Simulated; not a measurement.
# In2Sn2KBa2, a composed functional: a self-consistent calculation at fixed positions

Program: an electronic-structure code (development build), plane waves with its own PAW datasets. The cell is a crystal's, with a point defect. It was generated, and needn't be a real material.

## Input

Lengths are in Å, energies in eV and positions fractional. Keys for the starting density, mixing and convergence are left out.

```yaml
crystal:
  lattice:
    - [-0.052109, 0.075193, 5.418796]
    - [4.716298, 0.008246, -0.045772]
    - [2.402723, 10.70426, -2.583955]
  atoms:
    - { symbol: In, position: [0.483432, 0.072367, 0.877252] }
    - { symbol: In, position: [0.548432, 0.974565, 0.111664] }
    - { symbol: Sn, position: [0.36254, 0.645042, 0.745368] }
    - { symbol: Sn, position: [0.652027, 0.343564, 0.297514] }
    - { symbol: K, position: [0.006738, 0.545595, 0.992107] }
    - { symbol: Ba, position: [0.211073, 0.823262, 0.358034] }
    - { symbol: Ba, position: [0.790598, 0.184498, 0.621851] }
kpoints:
  mp_grid: { grid: [4, 4, 2], shift: [0.0, 0.5, 0.5] }
magnetization:
  spin_polarized: false
scf:
  occupations: { method: fermi_dirac }
  lower_state_search: "off"
hamiltonian:
  pseudopotentials: { kind: paw }
  xc: { exchange: { slater: 0.52, b88: 0.48 }, correlation: lyp }
basis:
  ecutwfc: 420
```

## Result

- Free energy: -36033.6291 eV per cell, -5147.6613 eV per atom (its zero depends on the PAW datasets)
- Energy extrapolated to zero smearing: -36033.5761 eV per cell
- Valence electrons: 83
- k-points at the start of the run: 16
- Spin: not polarised

Electrons near each atom are the smooth valence density's integral over a sphere (radii in Å: In 1.40, Sn 1.40, K 1.40, Ba 1.40). The spheres may overlap, only waves up to 11 Å⁻¹ are summed, and the values aren't ionic charges.

| Atom | Electrons |
|---|---|
| In 1 | 11.65 |
| In 2 | 11.54 |
| Sn 3 | 12.31 |
| Sn 4 | 12.27 |
| K 5 | 7.83 |
| Ba 6 | 7.33 |
| Ba 7 | 7.33 |

Long-wave Fourier components of the smooth valence density, as its integral over the cell times exp(-iG·r), in electrons:

| h k l | d, Å | Re | Im |
|---|---|---|---|
| 0 0 1 | 10.735 | 10.3 | 0.85 |
| 0 0 2 | 5.367 | -13.3 | 6.63 |
| 1 0 0 | 5.287 | -24.6 | 2.44 |
| 1 0 -1 | 5.218 | -19.4 | -0.09 |
| 0 1 1 | 4.610 | 0.82 | 1.22 |
| 0 1 0 | 4.602 | 4.78 | -1.49 |
| 1 0 1 | 4.378 | 3.42 | -3.10 |
| 1 0 -2 | 4.262 | 7.03 | 5.34 |
| 0 1 2 | 3.945 | 7.78 | -4.17 |
| 0 1 -1 | 3.931 | 11.5 | 4.22 |
| 1 -1 -1 | 3.591 | 4.95 | -0.70 |
| 0 0 3 | 3.578 | 10.9 | -2.39 |
| 1 1 0 | 3.523 | 5.22 | 5.59 |
| 1 -1 0 | 3.422 | -31.8 | -1.72 |

This state isn't known to be the ground state.
